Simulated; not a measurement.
# Os8Zr4, PBE: a self-consistent calculation at fixed positions

Program: an electronic-structure code (development build), plane waves with its own PAW datasets. The cell matches entry 1539255 of the Crystallography Open Database, at 1.038 times its volume per atom.

## Input

Lengths are in Å, energies in eV and positions fractional. Keys for the starting density, mixing and convergence are left out.

```yaml
crystal:
  lattice:
    - [5.254136, 0.0, 0.0]
    - [-2.627068, 4.550219, 0.0]
    - [0.0, 0.0, 8.633024]
  atoms:
    - { symbol: Os, position: [0.833, 0.666, 0.25] }
    - { symbol: Os, position: [0.167, 0.833, 0.75] }
    - { symbol: Os, position: [0.334, 0.167, 0.25] }
    - { symbol: Os, position: [0.167, 0.334, 0.75] }
    - { symbol: Os, position: [0.833, 0.167, 0.25] }
    - { symbol: Os, position: [0.666, 0.833, 0.75] }
    - { symbol: Zr, position: [0.3333, 0.6667, 0.056] }
    - { symbol: Zr, position: [0.6666, 0.3333, 0.556] }
    - { symbol: Zr, position: [0.3333, 0.6667, 0.444] }
    - { symbol: Zr, position: [0.6667, 0.3334, 0.944] }
    - { symbol: Os, position: [0.0, 0.0, 0.0] }
    - { symbol: Os, position: [0.0, 0.0, 0.5] }
kpoints:
  mp_grid: { grid: [4, 4, 2], shift: [0.0, 0.0, 0.0] }
magnetization:
  spin_polarized: false
scf:
  occupations: { method: fermi_dirac }
  lower_state_search: "off"
hamiltonian:
  pseudopotentials: { kind: paw }
  xc: pbe
basis:
  ecutwfc: 420
```

## Result

- Free energy: -107816.1889 eV per cell, -8984.6824 eV per atom (its zero depends on the PAW datasets)
- Energy extrapolated to zero smearing: -107815.9907 eV per cell
- Valence electrons: 176
- k-points at the start of the run: 14
- Spin: not polarised

Electrons near each atom are the smooth valence density's integral over a sphere (radii in Å: Os 1.40, Zr 1.40). The spheres may overlap, only waves up to 11 Å⁻¹ are summed, and the values aren't ionic charges.

| Atom | Electrons |
|---|---|
| Os 1 | 15.06 |
| Os 2 | 15.06 |
| Os 3 | 15.06 |
| Os 4 | 15.06 |
| Os 5 | 15.06 |
| Os 6 | 15.06 |
| Zr 7 | 10.00 |
| Zr 8 | 10.00 |
| Zr 9 | 10.00 |
| Zr 10 | 10.00 |
| Os 11 | 15.06 |
| Os 12 | 15.06 |

Long-wave Fourier components of the smooth valence density, as its integral over the cell times exp(-iG·r), in electrons:

| h k l | d, Å | Re | Im |
|---|---|---|---|
| 1 0 0 | 4.550 | 19.7 | 0.00 |
| 0 1 0 | 4.550 | 19.7 | 0.00 |
| 1 -1 0 | 4.550 | 19.7 | -0.01 |
| 0 0 2 | 4.316 | -22.8 | 0.00 |
| 1 0 1 | 4.025 | 10.7 | 0.00 |
| 1 0 -1 | 4.025 | -10.7 | 0.00 |
| 0 1 1 | 4.025 | -10.7 | 0.00 |
| 0 1 -1 | 4.025 | 10.7 | 0.00 |
| 1 -1 1 | 4.025 | -10.7 | 0.00 |
| 1 -1 -1 | 4.025 | 10.7 | 0.00 |
| 1 0 2 | 3.132 | 0.24 | 0.00 |
| 1 0 -2 | 3.132 | 0.24 | 0.00 |
| 0 1 2 | 3.132 | 0.24 | 0.00 |
| 0 1 -2 | 3.132 | 0.24 | 0.00 |

This state isn't known to be the ground state.
